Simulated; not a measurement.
# Ta2Ni2, r2SCAN: a self-consistent calculation at fixed positions

Program: an electronic-structure code (development build), plane waves with its own PAW datasets. The cell is a known structure type with other elements put in, then strained and with its atoms displaced. It was generated, and needn't be a real material.

## Input

Lengths are in Å, energies in eV and positions fractional. Keys for the starting density, mixing and convergence are left out.

```yaml
crystal:
  lattice:
    - [-0.096912, 2.826365, 2.857619]
    - [2.815631, -0.066469, 2.827177]
    - [2.842637, 2.822929, -0.093476]
  atoms:
    - { symbol: Ta, position: [0.48611, 0.504939, 0.507037] }
    - { symbol: Ta, position: [0.981584, 0.000809, 0.997736] }
    - { symbol: Ni, position: [0.268964, 0.237208, 0.24586] }
    - { symbol: Ni, position: [0.762261, 0.743511, 0.76395] }
kpoints:
  mp_grid: { grid: [5, 5, 5], shift: [0.0, 0.0, 0.5] }
magnetization:
  spin_polarized: false
scf:
  occupations: { method: gaussian, width: 0.0641 }
  lower_state_search: "off"
hamiltonian:
  pseudopotentials: { kind: paw }
  xc: r2scan
basis:
  ecutwfc: 500
```

## Result

- Free energy: -31577.6844 eV per cell, -7894.4211 eV per atom (its zero depends on the PAW datasets)
- Energy extrapolated to zero smearing: -31577.6804 eV per cell
- Valence electrons: 62
- k-points at the start of the run: 63
- Spin: not polarised

Electrons near each atom are the smooth valence density's integral over a sphere (radii in Å: Ta 1.40, Ni 1.38). The spheres may overlap, only waves up to 11 Å⁻¹ are summed, and the values aren't ionic charges.

| Atom | Electrons |
|---|---|
| Ta 1 | 11.85 |
| Ta 2 | 11.89 |
| Ni 3 | 18.65 |
| Ni 4 | 18.68 |

Long-wave Fourier components of the smooth valence density, as its integral over the cell times exp(-iG·r), in electrons:

| h k l | d, Å | Re | Im |
|---|---|---|---|
| 1 0 0 | 3.369 | -0.62 | 0.27 |
| 0 0 1 | 3.363 | 1.64 | 0.39 |
| 0 1 0 | 3.322 | 0.57 | 0.23 |
| 1 1 1 | 3.221 | -1.62 | 0.93 |
| 1 1 0 | 2.887 | -14.2 | 2.09 |
| 0 1 1 | 2.875 | -14.1 | -1.22 |
| 1 0 1 | 2.857 | -14.0 | 4.55 |
| 1 0 -1 | 2.083 | 28.9 | -0.59 |
| 0 1 -1 | 2.054 | 28.5 | 1.93 |
| 1 -1 0 | 2.052 | 28.3 | -2.53 |
| 2 1 1 | 2.008 | 27.5 | -2.33 |
| 1 1 2 | 2.002 | 27.5 | -1.70 |
| 1 2 1 | 1.994 | 27.6 | 0.18 |
| 1 1 -1 | 1.766 | -1.06 | -0.01 |

This state isn't known to be the ground state.
